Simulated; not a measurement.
# K2Se2O8, a composed functional: a self-consistent calculation at fixed positions

Program: an electronic-structure code (development build), plane waves with its own PAW datasets. The cell is a known structure type with other elements put in, then strained and with its atoms displaced. It was generated, and needn't be a real material.

## Input

Lengths are in Å, energies in eV and positions fractional. Keys for the starting density, mixing and convergence are left out.

```yaml
crystal:
  lattice:
    - [0.011311, 5.845672, 0.002777]
    - [5.850758, 0.011311, 0.008123]
    - [2.921987, 2.925398, -6.471623]
  atoms:
    - { symbol: K, position: [0.117228, 0.357983, 0.288548] }
    - { symbol: K, position: [0.86528, 0.608043, 0.757728] }
    - { symbol: Se, position: [0.391839, 0.139695, 0.756099] }
    - { symbol: Se, position: [0.635333, 0.87019, 0.243457] }
    - { symbol: O, position: [0.422778, 0.270942, 0.89947] }
    - { symbol: O, position: [0.765563, 0.683801, 0.406546] }
    - { symbol: O, position: [0.188062, 0.846062, 0.887269] }
    - { symbol: O, position: [0.340089, 0.914508, 0.418324] }
    - { symbol: O, position: [0.591176, 0.734105, 0.085967] }
    - { symbol: O, position: [0.240463, 0.322684, 0.605985] }
    - { symbol: O, position: [0.825952, 0.174298, 0.098475] }
    - { symbol: O, position: [0.667144, 0.080018, 0.605726] }
kpoints:
  mp_grid: { grid: [4, 4, 3], shift: [0.5, 0.5, 0.0] }
magnetization:
  spin_polarized: false
scf:
  occupations: { method: fermi_dirac }
  lower_state_search: "off"
hamiltonian:
  pseudopotentials: { kind: paw }
  xc: { exchange: r2scan, correlation: pbesol }
basis:
  ecutwfc: 500
```

## Result

- Free energy: -18606.0531 eV per cell, -1550.5044 eV per atom (its zero depends on the PAW datasets)
- Energy extrapolated to zero smearing: -18605.8246 eV per cell
- Valence electrons: 98
- k-points at the start of the run: 24
- Spin: not polarised

Electrons near each atom are the smooth valence density's integral over a sphere (radii in Å: K 1.40, Se 1.40, O 0.95). The spheres may overlap, only waves up to 11 Å⁻¹ are summed, and the values aren't ionic charges.

| Atom | Electrons |
|---|---|
| K 1 | 7.81 |
| K 2 | 7.82 |
| Se 3 | 17.25 |
| Se 4 | 16.44 |
| O 5 | 5.77 |
| O 6 | 5.62 |
| O 7 | 5.54 |
| O 8 | 5.51 |
| O 9 | 5.58 |
| O 10 | 5.59 |
| O 11 | 5.55 |
| O 12 | 5.65 |

Long-wave Fourier components of the smooth valence density, as its integral over the cell times exp(-iG·r), in electrons:

| h k l | d, Å | Re | Im |
|---|---|---|---|
| 0 0 1 | 6.477 | -0.57 | 2.15 |
| 0 1 0 | 5.338 | 17.1 | -1.74 |
| 1 0 0 | 5.330 | -19.1 | 2.57 |
| 0 1 1 | 5.327 | 20.2 | -0.40 |
| 1 0 1 | 5.326 | 17.0 | -0.80 |
| 1 1 1 | 4.143 | -1.43 | -0.09 |
| 1 -1 0 | 4.127 | 1.47 | 0.05 |
| 1 1 0 | 3.494 | -37.3 | 0.42 |
| 1 1 2 | 3.486 | 36.0 | -5.77 |
| 1 -1 1 | 3.483 | 38.2 | -3.41 |
| 0 1 -1 | 3.479 | -16.5 | 1.16 |
| 1 -1 -1 | 3.479 | -36.8 | 0.55 |
| 1 0 -1 | 3.475 | -18.4 | 4.27 |
| 1 0 2 | 3.472 | 18.7 | 0.41 |

This state isn't known to be the ground state.
